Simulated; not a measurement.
# Pd4Sb8, r2SCAN: a self-consistent calculation at fixed positions

Program: an electronic-structure code (development build), plane waves with its own PAW datasets. The cell is disordered. It was generated, and needn't be a real material.

## Input

Lengths are in Å, energies in eV and positions fractional. Keys for the starting density, mixing and convergence are left out.

```yaml
crystal:
  lattice:
    - [6.913064, 0.081634, 0.179975]
    - [-0.600989, 7.108948, -2.248403]
    - [0.978847, 0.20565, 5.58196]
  atoms:
    - { symbol: Pd, position: [0.277134, 0.407468, 0.115097] }
    - { symbol: Pd, position: [0.115343, 0.026752, 0.184032] }
    - { symbol: Pd, position: [0.628473, 0.572811, 0.555314] }
    - { symbol: Pd, position: [0.948403, 0.584423, 0.854296] }
    - { symbol: Sb, position: [0.819012, 0.917125, 0.781361] }
    - { symbol: Sb, position: [0.218507, 0.761629, 0.525247] }
    - { symbol: Sb, position: [0.442652, 0.061909, 0.797379] }
    - { symbol: Sb, position: [0.459009, 0.205762, 0.373558] }
    - { symbol: Sb, position: [0.851783, 0.297154, 0.178287] }
    - { symbol: Sb, position: [0.09159, 0.212545, 0.700765] }
    - { symbol: Sb, position: [0.41343, 0.758614, 0.026532] }
    - { symbol: Sb, position: [0.738373, 0.848924, 0.283922] }
kpoints:
  mp_grid: { grid: [3, 3, 4], shift: [0.0, 0.5, 0.5] }
magnetization:
  spin_polarized: false
scf:
  occupations: { method: fermi_dirac }
  lower_state_search: "off"
hamiltonian:
  pseudopotentials: { kind: paw }
  xc: r2scan
basis:
  ecutwfc: 500
```

## Result

- Free energy: -79932.4961 eV per cell, -6661.0413 eV per atom (its zero depends on the PAW datasets)
- Energy extrapolated to zero smearing: -79932.3960 eV per cell
- Valence electrons: 192
- k-points at the start of the run: 18
- Spin: not polarised

Electrons near each atom are the smooth valence density's integral over a sphere (radii in Å: Pd 1.40, Sb 1.40). The spheres may overlap, only waves up to 11 Å⁻¹ are summed, and the values aren't ionic charges.

| Atom | Electrons |
|---|---|
| Pd 1 | 17.19 |
| Pd 2 | 17.30 |
| Pd 3 | 17.21 |
| Pd 4 | 17.14 |
| Sb 5 | 13.22 |
| Sb 6 | 13.07 |
| Sb 7 | 13.22 |
| Sb 8 | 13.19 |
| Sb 9 | 13.10 |
| Sb 10 | 13.18 |
| Sb 11 | 13.16 |
| Sb 12 | 13.14 |

Long-wave Fourier components of the smooth valence density, as its integral over the cell times exp(-iG·r), in electrons:

| h k l | d, Å | Re | Im |
|---|---|---|---|
| 0 1 0 | 7.189 | 9.57 | 4.32 |
| 1 0 0 | 6.776 | 3.41 | -9.18 |
| 0 0 1 | 5.358 | 9.16 | -3.35 |
| 1 -1 0 | 4.990 | 16.7 | -0.20 |
| 0 1 -1 | 4.977 | 15.8 | -1.55 |
| 1 1 0 | 4.874 | -15.5 | -10.4 |
| 1 0 1 | 4.641 | 6.55 | -2.90 |
| 1 -1 1 | 4.429 | -2.83 | 8.59 |
| 1 0 -1 | 3.869 | 21.4 | -16.5 |
| 0 1 1 | 3.835 | -13.8 | -7.16 |
| 1 1 -1 | 3.693 | -13.7 | 22.1 |
| 0 2 0 | 3.595 | -4.65 | -4.76 |
| 1 1 1 | 3.523 | -9.35 | -16.3 |
| 0 2 -1 | 3.438 | -15.3 | 1.73 |

This state isn't known to be the ground state.
